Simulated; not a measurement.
# Pb2Ge2S8Li4, PBE: a self-consistent calculation at fixed positions

Program: an electronic-structure code (development build), plane waves with its own PAW datasets. The cell is a slab in vacuum. It was generated, and needn't be a real material.

## Input

Lengths are in Å, energies in eV and positions fractional. Keys for the starting density, mixing and convergence are left out.

```yaml
crystal:
  lattice:
    - [10.323364, 0.0, 0.0]
    - [0.972746, -6.115139, 0.0]
    - [0.0, 0.0, 16.870264]
  atoms:
    - { symbol: Pb, position: [0.704923, 0.809713, 0.096254] }
    - { symbol: Pb, position: [0.236341, 0.53839, 0.268282] }
    - { symbol: Ge, position: [0.446689, 0.454357, 0.023502] }
    - { symbol: Ge, position: [0.971737, 0.17818, 0.188665] }
    - { symbol: S, position: [0.144593, 0.263399, 0.110126] }
    - { symbol: S, position: [0.66012, 0.931802, 0.277814] }
    - { symbol: S, position: [0.783983, 0.277491, 0.11637] }
    - { symbol: S, position: [0.288741, 0.017322, 0.288798] }
    - { symbol: S, position: [0.441233, 0.592988, 0.133146] }
    - { symbol: S, position: [0.959739, 0.289316, 0.321902] }
    - { symbol: S, position: [0.471602, 0.110233, 0.018875] }
    - { symbol: S, position: [0.961023, 0.836099, 0.188907] }
    - { symbol: Li, position: [0.096569, 0.672693, 0.043712] }
    - { symbol: Li, position: [0.614517, 0.331409, 0.222383] }
    - { symbol: Li, position: [0.330663, 0.000916, 0.146415] }
    - { symbol: Li, position: [0.861218, 0.711333, 0.308341] }
kpoints:
  mp_grid: { grid: [2, 3, 1], shift: [0.5, 0.5, 0.0] }
magnetization:
  spin_polarized: false
scf:
  occupations: { method: fermi_dirac }
  lower_state_search: "off"
hamiltonian:
  pseudopotentials: { kind: paw }
  xc: pbe
basis:
  ecutwfc: 420
```

## Result

- Free energy: -40442.6993 eV per cell, -2527.6687 eV per atom (its zero depends on the PAW datasets)
- Energy extrapolated to zero smearing: -40442.5663 eV per cell
- Valence electrons: 116
- k-points at the start of the run: 3
- Spin: not polarised

Electrons near each atom are the smooth valence density's integral over a sphere (radii in Å: Pb 1.40, Ge 1.40, S 1.32, Li 1.40). The spheres may overlap, only waves up to 11 Å⁻¹ are summed, and the values aren't ionic charges.

| Atom | Electrons |
|---|---|
| Pb 1 | 11.74 |
| Pb 2 | 11.69 |
| Ge 3 | 13.27 |
| Ge 4 | 13.19 |
| S 5 | 5.23 |
| S 6 | 5.04 |
| S 7 | 5.26 |
| S 8 | 5.00 |
| S 9 | 5.48 |
| S 10 | 5.13 |
| S 11 | 5.34 |
| S 12 | 5.37 |
| Li 13 | 2.20 |
| Li 14 | 2.48 |
| Li 15 | 2.72 |
| Li 16 | 2.64 |

Long-wave Fourier components of the smooth valence density, as its integral over the cell times exp(-iG·r), in electrons:

| h k l | d, Å | Re | Im |
|---|---|---|---|
| 0 0 1 | 16.870 | 48.2 | -79.7 |
| 1 0 0 | 10.195 | -1.22 | -2.40 |
| 1 0 1 | 8.726 | -16.7 | -9.04 |
| 1 0 -1 | 8.726 | -13.6 | 16.0 |
| 0 0 2 | 8.435 | -18.7 | -37.6 |
| 1 0 2 | 6.499 | -17.0 | 4.48 |
| 1 0 -2 | 6.499 | -36.4 | 3.54 |
| 0 1 0 | 6.115 | -4.24 | -8.66 |
| 0 1 1 | 5.749 | -10.1 | -5.72 |
| 0 1 -1 | 5.749 | -0.08 | -2.11 |
| 1 1 0 | 5.650 | 3.28 | 5.79 |
| 0 0 3 | 5.623 | 2.47 | -2.05 |
| 1 1 1 | 5.358 | 3.46 | 4.42 |
| 1 1 -1 | 5.358 | 5.79 | 7.99 |

This state isn't known to be the ground state.
